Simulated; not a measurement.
# Fe4C4O12, PBE +U: a self-consistent calculation at fixed positions

Program: an electronic-structure code (development build), plane waves with its own PAW datasets. The cell matches entry 9016599 of the Crystallography Open Database, at 0.970 times its volume per atom.

## Input

Lengths are in Å, energies in eV and positions fractional. Keys for the starting density, mixing and convergence are left out.

```yaml
crystal:
  lattice:
    - [2.2645508, 1.30744026, 4.71554219]
    - [-2.2645508, 1.30744026, 4.71554219]
    - [0.0, -5.22976105, 9.43108439]
  atoms:
    - { symbol: Fe, position: [0.0, 0.0, 0.0], spin: 4.0 }
    - { symbol: Fe, position: [0.0, 0.0, 0.5], spin: 4.0 }
    - { symbol: Fe, position: [0.5, 0.5, 0.25], spin: -4.0 }
    - { symbol: Fe, position: [0.5, 0.5, 0.75], spin: -4.0 }
    - { symbol: C, position: [0.25, 0.25, 0.125] }
    - { symbol: C, position: [0.25, 0.25, 0.625] }
    - { symbol: C, position: [0.75, 0.75, 0.375] }
    - { symbol: C, position: [0.75, 0.75, 0.875] }
    - { symbol: O, position: [0.5277, 0.9723, 0.125] }
    - { symbol: O, position: [0.5277, 0.9723, 0.625] }
    - { symbol: O, position: [0.25, 0.5277, 0.48615] }
    - { symbol: O, position: [0.25, 0.5277, 0.98615] }
    - { symbol: O, position: [0.9723, 0.25, 0.26385] }
    - { symbol: O, position: [0.9723, 0.25, 0.76385] }
    - { symbol: O, position: [0.4723, 0.0277, 0.375] }
    - { symbol: O, position: [0.4723, 0.0277, 0.875] }
    - { symbol: O, position: [0.75, 0.4723, 0.01385] }
    - { symbol: O, position: [0.75, 0.4723, 0.51385] }
    - { symbol: O, position: [0.0277, 0.75, 0.23615] }
    - { symbol: O, position: [0.0277, 0.75, 0.73615] }
kpoints:
  mp_grid: { grid: [5, 5, 3], shift: [0.0, 0.0, 0.5] }
magnetization:
  spin_polarized: true
scf:
  occupations: { method: gaussian, width: 0.0288 }
hamiltonian:
  pseudopotentials: { kind: paw }
  xc: pbe
  hubbard:
    projectors: all-electron-ortho-atomic
    sites: [{ species: Fe, l: d, u_eff: 6.99 }]
basis:
  ecutwfc: 420
```

## Result

- Free energy: -25721.3532 eV per cell, -1286.0677 eV per atom (its zero depends on the PAW datasets)
- Energy extrapolated to zero smearing: -25721.3532 eV per cell
- Valence electrons: 152
- k-points at the start of the run: 38
- Spin: collinear
- Total spin moment of the cell: about 0.0 μB

Electrons near each atom are the smooth valence density's integral over a sphere (radii in Å: Fe 1.40, C 1.06, O 0.95). The spheres may overlap, only waves up to 11 Å⁻¹ are summed, and the values aren't ionic charges. The spin moments are the program's own, from other spheres that don't overlap.

| Atom | Electrons | Spin moment, μB |
|---|---|---|
| Fe 1 | 15.85 | 3.41 |
| Fe 2 | 15.85 | 3.41 |
| Fe 3 | 15.85 | -3.41 |
| Fe 4 | 15.85 | -3.41 |
| C 5 | 6.35 | 0.00 |
| C 6 | 6.35 | 0.00 |
| C 7 | 6.35 | 0.00 |
| C 8 | 6.35 | 0.00 |
| O 9 | 6.11 | 0.00 |
| O 10 | 6.11 | 0.00 |
| O 11 | 6.11 | 0.00 |
| O 12 | 6.11 | 0.00 |
| O 13 | 6.11 | 0.00 |
| O 14 | 6.11 | 0.00 |
| O 15 | 6.11 | 0.00 |
| O 16 | 6.11 | 0.00 |
| O 17 | 6.11 | 0.00 |
| O 18 | 6.11 | 0.00 |
| O 19 | 6.11 | 0.00 |
| O 20 | 6.11 | 0.00 |

Long-wave Fourier components of the smooth valence density, as its integral over the cell times exp(-iG·r), in electrons:

| h k l | d, Å | Re | Im |
|---|---|---|---|
| 1 0 0 | 3.780 | 0.06 | 0.00 |
| 0 1 0 | 3.780 | -0.06 | 0.00 |
| 1 1 0 | 3.430 | 26.5 | 0.00 |
| 1 0 2 | 3.430 | 26.6 | 0.00 |
| 0 1 2 | 3.430 | 26.6 | 0.00 |
| 1 1 4 | 2.627 | 59.5 | 0.00 |
| 2 1 2 | 2.627 | 59.5 | 0.00 |
| 1 2 2 | 2.627 | 59.5 | 0.00 |
| 2 2 4 | 2.358 | -11.4 | 0.00 |
| 2 1 4 | 2.295 | 0.38 | 0.00 |
| 1 2 4 | 2.295 | -0.38 | 0.00 |
| 0 1 -2 | 2.265 | 24.6 | 0.00 |
| 1 0 -2 | 2.265 | 24.6 | 0.00 |
| 1 -1 0 | 2.265 | 24.8 | 0.00 |

This state isn't known to be the ground state.
